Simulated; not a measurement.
# F6VHf, r2SCAN: a self-consistent calculation at fixed positions

Program: an electronic-structure code (development build), plane waves with its own PAW datasets. The cell is strained, with displaced atoms. It was generated, and needn't be a real material.

## Input

Lengths are in Å, energies in eV and positions fractional. Keys for the starting density, mixing and convergence are left out.

```yaml
crystal:
  lattice:
    - [0.145558, 4.176129, 4.091261]
    - [4.112059, 0.090778, 4.146041]
    - [4.087764, 4.206614, 0.115072]
  atoms:
    - { symbol: F, position: [0.223039, 0.265569, 0.733837] }
    - { symbol: F, position: [0.738875, 0.76982, 0.251128] }
    - { symbol: F, position: [0.775024, 0.245578, 0.258196] }
    - { symbol: F, position: [0.245127, 0.777819, 0.725049] }
    - { symbol: F, position: [0.243423, 0.74294, 0.237867] }
    - { symbol: F, position: [0.752912, 0.237812, 0.771186] }
    - { symbol: V, position: [0.510857, 0.498048, 0.476795] }
    - { symbol: Hf, position: [0.99788, 0.98749, 0.012367] }
kpoints:
  mp_grid: { grid: [4, 4, 4], shift: [0.0, 0.5, 0.0] }
magnetization:
  spin_polarized: false
scf:
  occupations: { method: fermi_dirac, width: 0.0107 }
  lower_state_search: "off"
hamiltonian:
  pseudopotentials: { kind: paw }
  xc: r2scan
basis:
  ecutwfc: 500
```

## Result

- Free energy: -23517.4802 eV per cell, -2939.6850 eV per atom (its zero depends on the PAW datasets)
- Energy extrapolated to zero smearing: -23517.4755 eV per cell
- Valence electrons: 81
- k-points at the start of the run: 32
- Spin: not polarised

Electrons near each atom are the smooth valence density's integral over a sphere (radii in Å: F 0.96, V 1.40, Hf 1.40). The spheres may overlap, only waves up to 11 Å⁻¹ are summed, and the values aren't ionic charges.

| Atom | Electrons |
|---|---|
| F 1 | 6.77 |
| F 2 | 6.81 |
| F 3 | 6.81 |
| F 4 | 6.77 |
| F 5 | 6.80 |
| F 6 | 6.77 |
| V 7 | 12.20 |
| Hf 8 | 24.50 |

Long-wave Fourier components of the smooth valence density, as its integral over the cell times exp(-iG·r), in electrons:

| h k l | d, Å | Re | Im |
|---|---|---|---|
| 1 1 1 | 4.844 | 12.8 | -0.35 |
| 0 1 0 | 4.704 | 12.5 | 1.38 |
| 0 0 1 | 4.663 | 10.2 | -3.17 |
| 1 0 0 | 4.616 | 13.0 | 0.96 |
| 1 0 1 | 4.144 | 42.1 | 1.63 |
| 1 1 0 | 4.058 | 42.0 | 0.38 |
| 0 1 1 | 4.023 | 41.9 | 1.42 |
| 1 1 2 | 2.930 | 14.3 | 2.13 |
| 2 1 1 | 2.920 | 14.4 | -3.39 |
| 1 2 1 | 2.918 | 14.3 | 5.87 |
| 0 1 -1 | 2.880 | 13.8 | 0.98 |
| 1 -1 0 | 2.845 | 14.0 | 1.10 |
| 1 0 -1 | 2.799 | 13.7 | 0.69 |
| 2 1 2 | 2.528 | 4.92 | -1.33 |

This state isn't known to be the ground state.
